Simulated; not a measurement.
# W2O4, PBE +U: a self-consistent calculation at fixed positions

Program: an electronic-structure code (development build), plane waves with its own PAW datasets. The cell is a known structure type with other elements put in, at an estimated volume. It was generated, and needn't be a real material.

## Input

Lengths are in Å, energies in eV and positions fractional. Keys for the starting density, mixing and convergence are left out.

```yaml
crystal:
  lattice:
    - [4.79127566, 0.0, 0.0]
    - [0.0, 4.79127566, 0.0]
    - [0.0, 0.0, 3.14955309]
  atoms:
    - { symbol: W, position: [0.0, 0.0, 0.0], spin: 1.4 }
    - { symbol: W, position: [0.5, 0.5, 0.5], spin: -1.4 }
    - { symbol: O, position: [0.304, 0.304, 0.0] }
    - { symbol: O, position: [0.696, 0.696, 0.0] }
    - { symbol: O, position: [0.804, 0.196, 0.5] }
    - { symbol: O, position: [0.196, 0.804, 0.5] }
  symmetry: { detect: false, time_reversal: true }
kpoints:
  mp_grid: { grid: [4, 4, 6], shift: [0.0, 0.0, 0.5] }
magnetization:
  spin_polarized: true
scf:
  occupations: { method: fermi_dirac, width: 0.022 }
hamiltonian:
  pseudopotentials: { kind: paw }
  xc: pbe
  hubbard:
    projectors: all-electron-ortho-atomic
    sites: [{ species: W, l: d, u_eff: 2.39 }]
basis:
  ecutwfc: 420
```

## Result

- Free energy: -23034.9020 eV per cell, -3839.1503 eV per atom (its zero depends on the PAW datasets)
- Energy extrapolated to zero smearing: -23034.9009 eV per cell
- Valence electrons: 52
- k-points at the start of the run: 48
- Spin: collinear
- Total spin moment of the cell: about -4.0 μB

Electrons near each atom are the smooth valence density's integral over a sphere (radii in Å: W 1.40, O 0.95). The spheres may overlap, only waves up to 11 Å⁻¹ are summed, and the values aren't ionic charges. The spin moments are the program's own, from other spheres that don't overlap.

| Atom | Electrons | Spin moment, μB |
|---|---|---|
| W 1 | 12.65 | -1.07 |
| W 2 | 12.65 | -1.07 |
| O 3 | 5.78 | 0.02 |
| O 4 | 5.78 | 0.02 |
| O 5 | 5.78 | 0.02 |
| O 6 | 5.78 | 0.02 |

Long-wave Fourier components of the smooth valence density, as its integral over the cell times exp(-iG·r), in electrons:

| h k l | d, Å | Re | Im |
|---|---|---|---|
| 1 1 0 | 3.388 | 18.4 | 0.00 |
| 1 -1 0 | 3.388 | 18.4 | 0.00 |
| 0 1 1 | 2.632 | 6.91 | 0.00 |
| 0 1 -1 | 2.632 | 6.91 | 0.00 |
| 1 0 1 | 2.632 | 6.91 | 0.00 |
| 1 0 -1 | 2.632 | 6.91 | 0.00 |
| 0 2 0 | 2.396 | -0.68 | 0.00 |
| 2 0 0 | 2.396 | -0.68 | 0.00 |
| 1 1 1 | 2.307 | -12.8 | 0.00 |
| 1 1 -1 | 2.307 | -12.8 | 0.00 |
| 1 -1 1 | 2.307 | 12.8 | 0.00 |
| 1 -1 -1 | 2.307 | 12.8 | 0.00 |
| 1 2 0 | 2.143 | 7.90 | 0.00 |
| 1 -2 0 | 2.143 | -7.90 | 0.00 |

This state isn't known to be the ground state.
